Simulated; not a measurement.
# O6Sr2YRu, PBEsol: a self-consistent calculation at fixed positions

Program: an electronic-structure code (development build), plane waves with its own PAW datasets. The cell is a known structure type with other elements put in, at an estimated volume. It was generated, and needn't be a real material.

## Input

Lengths are in Å, energies in eV and positions fractional. Keys for the starting density, mixing and convergence are left out.

```yaml
crystal:
  lattice:
    - [0.0, 4.056801, 4.056801]
    - [4.056801, 0.0, 4.056801]
    - [4.056801, 4.056801, 0.0]
  atoms:
    - { symbol: O, position: [0.7343, 0.2657, 0.2657] }
    - { symbol: O, position: [0.2657, 0.7343, 0.2657] }
    - { symbol: O, position: [0.2657, 0.7343, 0.7343] }
    - { symbol: O, position: [0.7343, 0.2657, 0.7343] }
    - { symbol: O, position: [0.2657, 0.2657, 0.7343] }
    - { symbol: O, position: [0.7343, 0.7343, 0.2657] }
    - { symbol: Sr, position: [0.25, 0.25, 0.25] }
    - { symbol: Sr, position: [0.75, 0.75, 0.75] }
    - { symbol: "Y", position: [0.0, 0.0, 0.0] }
    - { symbol: Ru, position: [0.5, 0.5, 0.5] }
kpoints:
  mp_grid: { grid: [4, 4, 4], shift: [0.0, 0.0, 0.0] }
magnetization:
  spin_polarized: false
scf:
  occupations: { method: fermi_dirac, width: 0.0548 }
  lower_state_search: "off"
hamiltonian:
  pseudopotentials: { kind: paw }
  xc: pbesol
basis:
  ecutwfc: 420
```

## Result

- Free energy: -19970.3681 eV per cell, -1997.0368 eV per atom (its zero depends on the PAW datasets)
- Energy extrapolated to zero smearing: -19970.3335 eV per cell
- Valence electrons: 83
- k-points at the start of the run: 8
- Spin: not polarised

Electrons near each atom are the smooth valence density's integral over a sphere (radii in Å: O 0.95, Sr 1.40, Y 1.40, Ru 1.40). The spheres may overlap, only waves up to 11 Å⁻¹ are summed, and the values aren't ionic charges.

| Atom | Electrons |
|---|---|
| O 1 | 5.71 |
| O 2 | 5.71 |
| O 3 | 5.71 |
| O 4 | 5.71 |
| O 5 | 5.71 |
| O 6 | 5.71 |
| Sr 7 | 7.99 |
| Sr 8 | 7.99 |
| Y 9 | 9.49 |
| Ru 10 | 16.45 |

Long-wave Fourier components of the smooth valence density, as the integral over the cell of the density times exp(-iG·r), in electrons:

| h k l | d, Å | Re | Im |
|---|---|---|---|
| 0 0 1 | 4.684 | -7.91 | 0.00 |
| 0 1 0 | 4.684 | -7.91 | 0.00 |
| 1 0 0 | 4.684 | -7.91 | 0.00 |
| 1 1 1 | 4.684 | -7.91 | 0.00 |
| 0 1 1 | 4.057 | 16.9 | 0.00 |
| 1 0 1 | 4.057 | 16.9 | 0.00 |
| 1 1 0 | 4.057 | 16.9 | 0.00 |
| 0 1 -1 | 2.869 | 14.4 | 0.00 |
| 1 0 -1 | 2.869 | 14.4 | 0.00 |
| 1 1 2 | 2.869 | 14.4 | 0.00 |
| 1 2 1 | 2.869 | 14.4 | 0.00 |
| 1 -1 0 | 2.869 | 14.4 | 0.00 |
| 2 1 1 | 2.869 | 14.4 | 0.00 |
| 0 1 2 | 2.446 | -2.82 | 0.00 |

This state isn't known to be the ground state.
